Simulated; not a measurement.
# RbCd4As3, PBEsol: a self-consistent calculation at fixed positions

Program: an electronic-structure code (development build), plane waves with its own PAW datasets. The cell is strained, with displaced atoms. It was generated, and needn't be a real material.

## Input

Lengths are in Å, energies in eV and positions fractional. Keys for the starting density, mixing and convergence are left out.

```yaml
crystal:
  lattice:
    - [4.584471, -0.000179, -0.041214]
    - [-2.29239, 3.983657, -0.003668]
    - [-2.405704, 1.250809, 12.646442]
  atoms:
    - { symbol: Rb, position: [0.501438, 0.514145, 0.500215] }
    - { symbol: Cd, position: [0.075213, 0.91421, 0.25971] }
    - { symbol: Cd, position: [0.916402, 0.073412, 0.739764] }
    - { symbol: Cd, position: [0.30807, 0.710608, 0.902184] }
    - { symbol: Cd, position: [0.707616, 0.307714, 0.089907] }
    - { symbol: As, position: [0.233965, 0.768164, 0.693195] }
    - { symbol: As, position: [0.75203, 0.221153, 0.309643] }
    - { symbol: As, position: [0.993669, 0.988176, 0.998401] }
kpoints:
  mp_grid: { grid: [5, 5, 2], shift: [0.0, 0.5, 0.0] }
magnetization:
  spin_polarized: false
scf:
  occupations: { method: cold, width: 0.0361 }
  lower_state_search: "off"
hamiltonian:
  pseudopotentials: { kind: paw }
  xc: pbesol
basis:
  ecutwfc: 420
```

## Result

- Free energy: -50393.7736 eV per cell, -6299.2217 eV per atom (its zero depends on the PAW datasets)
- Energy extrapolated to zero smearing: -50393.7736 eV per cell
- Valence electrons: 134
- k-points at the start of the run: 26
- Spin: not polarised

Electrons near each atom are the smooth valence density's integral over a sphere (radii in Å: Rb 1.40, Cd 1.40, As 1.40). The spheres may overlap, only waves up to 11 Å⁻¹ are summed, and the values aren't ionic charges.

| Atom | Electrons |
|---|---|
| Rb 1 | 7.46 |
| Cd 2 | 18.69 |
| Cd 3 | 18.71 |
| Cd 4 | 18.66 |
| Cd 5 | 18.62 |
| As 6 | 14.02 |
| As 7 | 13.98 |
| As 8 | 13.91 |

Long-wave Fourier components of the smooth valence density, as its integral over the cell times exp(-iG·r), in electrons:

| h k l | d, Å | Re | Im |
|---|---|---|---|
| 0 0 1 | 12.632 | 25.6 | 1.04 |
| 0 0 2 | 6.316 | -21.6 | 1.19 |
| 0 0 3 | 4.211 | 27.5 | -0.62 |
| 0 1 0 | 3.967 | 27.7 | 3.10 |
| 1 -1 -1 | 3.956 | 24.1 | -1.07 |
| 1 0 0 | 3.942 | 25.2 | 1.78 |
| 1 0 -1 | 3.905 | -16.3 | 1.26 |
| 0 1 1 | 3.889 | -16.8 | 1.26 |
| 1 -1 0 | 3.882 | -14.2 | -0.62 |
| 0 1 -1 | 3.688 | 28.6 | -0.18 |
| 1 -1 -2 | 3.677 | 23.6 | 0.38 |
| 1 0 1 | 3.636 | 29.1 | 0.59 |
| 1 0 -2 | 3.550 | -37.0 | 3.40 |
| 0 1 2 | 3.508 | -38.5 | 0.77 |

This state isn't known to be the ground state.
